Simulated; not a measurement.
# Bi4Sm2Au2, revPBE: a self-consistent calculation at fixed positions

Program: an electronic-structure code (development build), plane waves with its own PAW datasets. The cell is strained, with displaced atoms. It was generated, and needn't be a real material.

## Input

Lengths are in Å, energies in eV and positions fractional. Keys for the starting density, mixing and convergence are left out.

```yaml
crystal:
  lattice:
    - [4.608118, 0.047268, -0.092522]
    - [0.047268, 4.578087, -0.075119]
    - [-0.196089, -0.159205, 9.851096]
  atoms:
    - { symbol: Bi, position: [0.251891, 0.220601, 0.801225] }
    - { symbol: Bi, position: [0.732606, 0.758478, 0.18666] }
    - { symbol: Sm, position: [0.722749, 0.765, 0.771637] }
    - { symbol: Sm, position: [0.292347, 0.234642, 0.257194] }
    - { symbol: Bi, position: [0.785655, 0.286086, 0.507999] }
    - { symbol: Bi, position: [0.23857, 0.704638, 0.492846] }
    - { symbol: Au, position: [0.788352, 0.265508, 0.996011] }
    - { symbol: Au, position: [0.282946, 0.740495, 0.002338] }
kpoints:
  mp_grid: { grid: [4, 4, 2], shift: [0.0, 0.5, 0.5] }
magnetization:
  spin_polarized: false
scf:
  occupations: { method: fermi_dirac }
  lower_state_search: "off"
hamiltonian:
  pseudopotentials: { kind: paw }
  xc: revpbe
basis:
  ecutwfc: 420
```

## Result

- Free energy: -92447.9392 eV per cell, -11555.9924 eV per atom (its zero depends on the PAW datasets)
- Energy extrapolated to zero smearing: -92447.1430 eV per cell
- Valence electrons: 130
- k-points at the start of the run: 16
- Spin: not polarised

Electrons near each atom are the smooth valence density's integral over a sphere (radii in Å: Bi 1.40, Sm 1.40, Au 1.40). The spheres may overlap, only waves up to 11 Å⁻¹ are summed, and the values aren't ionic charges.

| Atom | Electrons |
|---|---|
| Bi 1 | 12.92 |
| Bi 2 | 12.96 |
| Sm 3 | 13.74 |
| Sm 4 | 13.74 |
| Bi 5 | 12.92 |
| Bi 6 | 12.93 |
| Au 7 | 17.84 |
| Au 8 | 17.87 |

Long-wave Fourier components of the smooth valence density, as the integral over the cell of the density times exp(-iG·r), in electrons:

| h k l | d, Å | Re | Im |
|---|---|---|---|
| 0 0 1 | 9.841 | 19.5 | 0.51 |
| 0 0 2 | 4.921 | 13.0 | 3.34 |
| 1 0 0 | 4.605 | -2.76 | -0.18 |
| 0 1 0 | 4.576 | -3.11 | 0.07 |
| 1 0 -1 | 4.235 | 0.54 | 0.66 |
| 0 1 -1 | 4.201 | 5.20 | 1.75 |
| 1 0 1 | 4.109 | -6.87 | 5.00 |
| 0 1 1 | 4.099 | 2.66 | 4.25 |
| 1 0 -2 | 3.430 | -2.72 | 0.69 |
| 0 1 -2 | 3.405 | -19.3 | 0.09 |
| 0 1 2 | 3.299 | -0.67 | 1.85 |
| 1 0 2 | 3.298 | 18.1 | 0.71 |
| 0 0 3 | 3.280 | -9.49 | -0.52 |
| 1 1 0 | 3.278 | 4.63 | -7.90 |

This state isn't known to be the ground state. Spin polarisation was switched off, and a magnetic state may lie much lower.
